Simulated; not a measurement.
# Pd2Tl4, r2SCAN: a self-consistent calculation at fixed positions

Program: an electronic-structure code (development build), plane waves with its own PAW datasets. The cell is a known structure type with other elements put in, at an estimated volume. It was generated, and needn't be a real material.

## Input

Lengths are in Å, energies in eV and positions fractional. Keys for the starting density, mixing and convergence are left out.

```yaml
crystal:
  lattice:
    - [5.923684, 0.0, 0.0]
    - [-2.961842, 5.130064, 0.0]
    - [0.0, 0.0, 7.738232]
  atoms:
    - { symbol: Pd, position: [0.3333, 0.6667, 0.25] }
    - { symbol: Pd, position: [0.6666, 0.3333, 0.75] }
    - { symbol: Tl, position: [0.0, 0.0, 0.0] }
    - { symbol: Tl, position: [0.0, 0.0, 0.5] }
    - { symbol: Tl, position: [0.6667, 0.3333, 0.25] }
    - { symbol: Tl, position: [0.3334, 0.6667, 0.75] }
kpoints:
  mp_grid: { grid: [4, 4, 3], shift: [0.0, 0.0, 0.0] }
magnetization:
  spin_polarized: false
scf:
  occupations: { method: methfessel_paxton, width: 0.0118 }
  lower_state_search: "off"
hamiltonian:
  pseudopotentials: { kind: paw }
  xc: r2scan
basis:
  ecutwfc: 500
```

## Result

- Free energy: -59801.8141 eV per cell, -9966.9690 eV per atom (its zero depends on the PAW datasets)
- Energy extrapolated to zero smearing: -59801.8140 eV per cell
- Valence electrons: 88
- k-points at the start of the run: 14
- Spin: not polarised

Electrons near each atom are the smooth valence density's integral over a sphere (radii in Å: Pd 1.40, Tl 1.40). The spheres may overlap, only waves up to 11 Å⁻¹ are summed, and the values aren't ionic charges.

| Atom | Electrons |
|---|---|
| Pd 1 | 16.97 |
| Pd 2 | 16.97 |
| Tl 3 | 11.11 |
| Tl 4 | 11.11 |
| Tl 5 | 11.12 |
| Tl 6 | 11.12 |

Long-wave Fourier components of the smooth valence density, as its integral over the cell times exp(-iG·r), in electrons:

| h k l | d, Å | Re | Im |
|---|---|---|---|
| 0 1 0 | 5.130 | -5.36 | 0.00 |
| 1 0 0 | 5.130 | -5.38 | 0.00 |
| 1 -1 0 | 5.130 | -5.38 | 0.00 |
| 0 1 1 | 4.276 | 9.11 | 0.00 |
| 0 1 -1 | 4.276 | -9.11 | 0.00 |
| 1 0 1 | 4.276 | -9.11 | -0.01 |
| 1 0 -1 | 4.276 | 9.11 | 0.01 |
| 1 -1 1 | 4.276 | 9.11 | 0.01 |
| 1 -1 -1 | 4.276 | -9.11 | -0.01 |
| 0 0 2 | 3.869 | -27.7 | 0.00 |
| 0 1 2 | 3.089 | 33.3 | 0.00 |
| 0 1 -2 | 3.089 | 33.3 | 0.00 |
| 1 0 2 | 3.089 | 33.3 | 0.00 |
| 1 0 -2 | 3.089 | 33.3 | 0.00 |

This state isn't known to be the ground state.
